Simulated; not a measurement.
# Y2C2I2, r2SCAN: a self-consistent calculation at fixed positions

Program: an electronic-structure code (development build), plane waves with its own PAW datasets. The cell is a known structure type with other elements put in, at an estimated volume, with no exact symmetry. It was generated, and needn't be a real material.

## Input

Lengths are in Å, energies in eV and positions fractional. Keys for the starting density, mixing and convergence are left out.

```yaml
crystal:
  lattice:
    - [0.06217612, 3.91311703, -0.04897673]
    - [3.59353128, -1.89887015, 0.01555974]
    - [0.57285031, 0.14043273, -10.42394584]
  atoms:
    - { symbol: "Y", position: [0.200677, 0.304422, 0.863456] }
    - { symbol: "Y", position: [0.884434, 0.74577, 0.141812] }
    - { symbol: C, position: [0.444594, 0.833519, 0.982689] }
    - { symbol: C, position: [0.56383, 0.140139, 0.027425] }
    - { symbol: I, position: [0.230802, 0.348516, 0.336613] }
    - { symbol: I, position: [0.834584, 0.705662, 0.662369] }
kpoints:
  mp_grid: { grid: [5, 5, 2], shift: [0.0, 0.0, 0.0] }
magnetization:
  spin_polarized: false
scf:
  occupations: { method: fermi_dirac }
  lower_state_search: "off"
hamiltonian:
  pseudopotentials: { kind: paw }
  xc: r2scan
basis:
  ecutwfc: 500
```

## Result

- Free energy: -23284.5084 eV per cell, -3880.7514 eV per atom (its zero depends on the PAW datasets)
- Energy extrapolated to zero smearing: -23284.4890 eV per cell
- Valence electrons: 64
- k-points at the start of the run: 26
- Spin: not polarised

Electrons near each atom are the smooth valence density's integral over a sphere (radii in Å: Y 1.40, C 1.06, I 1.40). The spheres may overlap, only waves up to 11 Å⁻¹ are summed, and the values aren't ionic charges.

| Atom | Electrons |
|---|---|
| Y 1 | 8.88 |
| Y 2 | 8.85 |
| C 3 | 4.44 |
| C 4 | 4.41 |
| I 5 | 15.18 |
| I 6 | 15.17 |

Long-wave Fourier components of the smooth valence density, as the integral over the cell of the density times exp(-iG·r), in electrons:

| h k l | d, Å | Re | Im |
|---|---|---|---|
| 0 0 1 | 10.420 | 3.77 | -0.51 |
| 0 0 2 | 5.210 | -9.12 | -0.42 |
| 0 1 0 | 3.617 | -9.29 | 2.34 |
| 1 0 0 | 3.485 | 8.39 | -3.12 |
| 0 1 1 | 3.479 | -2.45 | 0.84 |
| 0 0 3 | 3.473 | 17.2 | 0.26 |
| 1 -1 0 | 3.397 | 20.1 | -1.02 |
| 0 1 -1 | 3.359 | 15.2 | -1.96 |
| 1 0 1 | 3.355 | -14.6 | 1.33 |
| 1 0 -1 | 3.257 | 5.30 | -2.10 |
| 1 -1 -1 | 3.235 | -13.4 | 0.03 |
| 1 -1 1 | 3.225 | -0.42 | 0.60 |
| 0 1 2 | 3.054 | 32.0 | -5.35 |
| 1 0 2 | 2.965 | 17.1 | -4.66 |

This state isn't known to be the ground state.
